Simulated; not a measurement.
# Cl8Pa2, r2SCAN with spin-orbit coupling: a self-consistent calculation at fixed positions

Program: an electronic-structure code (development build), plane waves with its own PAW datasets. The cell matches entry 4031206 of the Crystallography Open Database, at 1.023 times its volume per atom.

## Input

Lengths are in Å, energies in eV and positions fractional. Keys for the starting density, mixing and convergence are left out.

```yaml
crystal:
  lattice:
    - [-4.220685, 4.220685, 3.769243]
    - [4.220685, -4.220685, 3.769243]
    - [4.220685, 4.220685, -3.769243]
  atoms:
    - { symbol: Cl, position: [0.352, 0.795, 0.557] }
    - { symbol: Cl, position: [0.795, 0.738, 0.443] }
    - { symbol: Cl, position: [0.738, 0.795, 0.943] }
    - { symbol: Cl, position: [0.795, 0.352, 0.057] }
    - { symbol: Cl, position: [0.648, 0.205, 0.443] }
    - { symbol: Cl, position: [0.205, 0.648, 0.943] }
    - { symbol: Cl, position: [0.262, 0.205, 0.057] }
    - { symbol: Cl, position: [0.205, 0.262, 0.557] }
    - { symbol: Pa, position: [0.125, 0.875, 0.25] }
    - { symbol: Pa, position: [0.875, 0.125, 0.75] }
kpoints:
  mp_grid: { grid: [3, 3, 3], shift: [0.0, 0.0, 0.0] }
magnetization:
  noncollinear: true
  spin_orbit: true
scf:
  occupations: { method: gaussian, width: 0.0469 }
hamiltonian:
  pseudopotentials: { kind: paw_fr }
  xc: r2scan
basis:
  ecutwfc: 500
```

## Result

- Free energy: -35941.1342 eV per cell, -3594.1134 eV per atom (its zero depends on the PAW datasets)
- Energy extrapolated to zero smearing: -35941.1159 eV per cell
- Valence electrons: 82
- k-points at the start of the run: 6
- Spin: spinor wavefunctions, with every site's spin moment under 0.01 μB

Electrons near each atom are the smooth valence density's integral over a sphere (radii in Å: Cl 1.28, Pa 1.40). The spheres may overlap, only waves up to 11 Å⁻¹ are summed, and the values aren't ionic charges.

| Atom | Electrons |
|---|---|
| Cl 1 | 6.26 |
| Cl 2 | 6.26 |
| Cl 3 | 6.26 |
| Cl 4 | 6.26 |
| Cl 5 | 6.26 |
| Cl 6 | 6.26 |
| Cl 7 | 6.26 |
| Cl 8 | 6.26 |
| Pa 9 | 9.54 |
| Pa 10 | 9.54 |

Long-wave Fourier components of the smooth valence density, as its integral over the cell times exp(-iG·r), in electrons:

| h k l | d, Å | Re | Im |
|---|---|---|---|
| 0 1 0 | 5.623 | 11.6 | 0.00 |
| 0 1 -1 | 5.623 | -11.6 | 0.00 |
| 1 0 0 | 5.623 | 11.6 | 0.00 |
| 1 0 -1 | 5.623 | 11.6 | 0.00 |
| 1 -1 1 | 4.221 | -19.2 | 0.00 |
| 1 -1 -1 | 4.221 | 19.2 | 0.00 |
| 0 1 1 | 3.376 | -0.97 | 0.00 |
| 0 1 -2 | 3.376 | 0.97 | 0.00 |
| 1 0 1 | 3.376 | 0.97 | 0.00 |
| 1 0 -2 | 3.376 | 0.97 | 0.00 |
| 1 -2 0 | 3.376 | 0.97 | 0.00 |
| 1 -2 1 | 3.376 | 0.97 | 0.00 |
| 2 -1 0 | 3.376 | 0.97 | 0.00 |
| 2 -1 -1 | 3.376 | -0.97 | 0.00 |

A later search on this cell and these settings reached a state 73 meV per atom lower, so the state above isn't the ground state.
